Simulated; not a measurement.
# H2Ge2Sr2Ga2, PBE: a self-consistent calculation at fixed positions

Program: an electronic-structure code (development build), plane waves with its own PAW datasets. The cell is strained, with displaced atoms. It was generated, and needn't be a real material.

## Input

Lengths are in Å, energies in eV and positions fractional. Keys for the starting density, mixing and convergence are left out.

```yaml
crystal:
  lattice:
    - [2.209331, 3.767424, -4.995746]
    - [-2.125992, 3.749293, 0.021983]
    - [2.197429, 3.820523, 5.029636]
  atoms:
    - { symbol: H, position: [0.359126, 0.600645, 0.26314] }
    - { symbol: H, position: [0.89685, 0.681294, 0.75463] }
    - { symbol: Ge, position: [0.477395, 0.273541, 0.900582] }
    - { symbol: Ge, position: [0.928439, 0.349864, 0.398857] }
    - { symbol: Sr, position: [0.011312, 0.944435, 0.042564] }
    - { symbol: Sr, position: [0.475765, 0.948088, 0.502259] }
    - { symbol: Ga, position: [0.094003, 0.66564, 0.639214] }
    - { symbol: Ga, position: [0.540769, 0.712219, 0.092676] }
kpoints:
  mp_grid: { grid: [3, 5, 3], shift: [0.5, 0.5, 0.5] }
magnetization:
  spin_polarized: false
scf:
  occupations: { method: fermi_dirac }
  lower_state_search: "off"
hamiltonian:
  pseudopotentials: { kind: paw }
  xc: pbe
basis:
  ecutwfc: 420
```

## Result

- Free energy: -23278.7608 eV per cell, -2909.8451 eV per atom (its zero depends on the PAW datasets)
- Energy extrapolated to zero smearing: -23278.7493 eV per cell
- Valence electrons: 76
- k-points at the start of the run: 23
- Spin: not polarised

Electrons near each atom are the smooth valence density's integral over a sphere (radii in Å: H 0.66, Ge 1.40, Sr 1.40, Ga 1.40). The spheres may overlap, only waves up to 11 Å⁻¹ are summed, and the values aren't ionic charges.

| Atom | Electrons |
|---|---|
| H 1 | 0.67 |
| H 2 | 0.69 |
| Ge 3 | 13.14 |
| Ge 4 | 12.92 |
| Sr 5 | 8.06 |
| Sr 6 | 8.02 |
| Ga 7 | 12.20 |
| Ga 8 | 12.24 |

Long-wave Fourier components of the smooth valence density, as its integral over the cell times exp(-iG·r), in electrons:

| h k l | d, Å | Re | Im |
|---|---|---|---|
| 0 0 1 | 6.053 | 1.97 | 0.43 |
| 1 0 0 | 6.035 | -2.41 | -1.76 |
| 1 0 -1 | 5.013 | -28.4 | 2.57 |
| 0 1 1 | 3.974 | 5.13 | 0.21 |
| 1 1 0 | 3.945 | -0.94 | -0.34 |
| 1 0 1 | 3.788 | -10.7 | 0.41 |
| 1 1 1 | 3.771 | -14.4 | 5.54 |
| 0 1 0 | 3.721 | -5.69 | 3.92 |
| 1 0 -2 | 3.061 | -0.30 | 4.21 |
| 2 0 -1 | 3.054 | 0.45 | -3.62 |
| 0 1 2 | 3.029 | 40.2 | -4.25 |
| 0 0 2 | 3.027 | 15.1 | -1.13 |
| 2 0 0 | 3.018 | 35.9 | -0.46 |
| 1 -1 -1 | 2.998 | 9.95 | -1.71 |

This state isn't known to be the ground state.
